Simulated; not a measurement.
# Cu6P2S8, PBE: a self-consistent calculation at fixed positions

Program: an electronic-structure code (development build), plane waves with its own PAW datasets. The cell is strained, with displaced atoms. It was generated, and needn't be a real material.

## Input

Lengths are in Å, energies in eV and positions fractional. Keys for the starting density, mixing and convergence are left out.

```yaml
crystal:
  lattice:
    - [7.392357, 0.017632, -0.000151]
    - [0.015348, 6.423904, 0.000462]
    - [-0.000126, 0.000442, 6.164972]
  atoms:
    - { symbol: Cu, position: [0.747814, 0.158833, 0.093045] }
    - { symbol: Cu, position: [0.749448, 0.812413, 0.575003] }
    - { symbol: Cu, position: [0.25019, 0.183759, 0.103271] }
    - { symbol: Cu, position: [0.248627, 0.82253, 0.570298] }
    - { symbol: P, position: [0.017187, 0.314714, 0.600349] }
    - { symbol: P, position: [0.495595, 0.666732, 0.113759] }
    - { symbol: Cu, position: [0.004625, 0.658765, 0.090864] }
    - { symbol: Cu, position: [0.505506, 0.355423, 0.609508] }
    - { symbol: S, position: [0.994485, 0.323539, 0.263683] }
    - { symbol: S, position: [0.504009, 0.683982, 0.754884] }
    - { symbol: S, position: [0.993751, 0.62669, 0.712493] }
    - { symbol: S, position: [0.48767, 0.376106, 0.219536] }
    - { symbol: S, position: [0.734805, 0.81879, 0.228248] }
    - { symbol: S, position: [0.764312, 0.172897, 0.728786] }
    - { symbol: S, position: [0.266722, 0.844675, 0.196683] }
    - { symbol: S, position: [0.226346, 0.174566, 0.699825] }
kpoints:
  mp_grid: { grid: [3, 3, 3], shift: [0.0, 0.0, 0.5] }
magnetization:
  spin_polarized: false
scf:
  occupations: { method: fermi_dirac }
  lower_state_search: "off"
hamiltonian:
  pseudopotentials: { kind: paw }
  xc: pbe
basis:
  ecutwfc: 420
```

## Result

- Free energy: -48482.3352 eV per cell, -3030.1459 eV per atom (its zero depends on the PAW datasets)
- Energy extrapolated to zero smearing: -48482.3340 eV per cell
- Valence electrons: 172
- k-points at the start of the run: 14
- Spin: not polarised

Electrons near each atom are the smooth valence density's integral over a sphere (radii in Å: Cu 1.40, P 1.39, S 1.32). The spheres may overlap, only waves up to 11 Å⁻¹ are summed, and the values aren't ionic charges.

| Atom | Electrons |
|---|---|
| Cu 1 | 18.63 |
| Cu 2 | 18.79 |
| Cu 3 | 18.70 |
| Cu 4 | 18.54 |
| P 5 | 5.52 |
| P 6 | 5.33 |
| Cu 7 | 18.55 |
| Cu 8 | 18.54 |
| S 9 | 5.55 |
| S 10 | 5.48 |
| S 11 | 5.51 |
| S 12 | 5.63 |
| S 13 | 5.58 |
| S 14 | 5.43 |
| S 15 | 5.55 |
| S 16 | 5.71 |

Long-wave Fourier components of the smooth valence density, as the integral over the cell of the density times exp(-iG·r), in electrons:

| h k l | d, Å | Re | Im |
|---|---|---|---|
| 1 0 0 | 7.392 | 0.03 | -0.26 |
| 0 1 0 | 6.424 | 5.53 | 1.92 |
| 0 0 1 | 6.165 | -2.29 | -3.36 |
| 1 1 0 | 4.860 | -0.33 | 19.7 |
| 1 -1 0 | 4.837 | 3.08 | -17.8 |
| 1 0 -1 | 4.735 | 21.5 | 14.1 |
| 1 0 1 | 4.734 | 16.9 | -14.1 |
| 0 1 1 | 4.448 | -9.16 | -26.8 |
| 0 1 -1 | 4.448 | 11.4 | -18.1 |
| 1 1 1 | 3.817 | -10.5 | 14.9 |
| 1 1 -1 | 3.817 | -11.7 | -4.41 |
| 1 -1 -1 | 3.806 | -14.9 | -5.93 |
| 1 -1 1 | 3.805 | -11.5 | 8.57 |
| 2 0 0 | 3.696 | -26.8 | -2.67 |

This state isn't known to be the ground state.
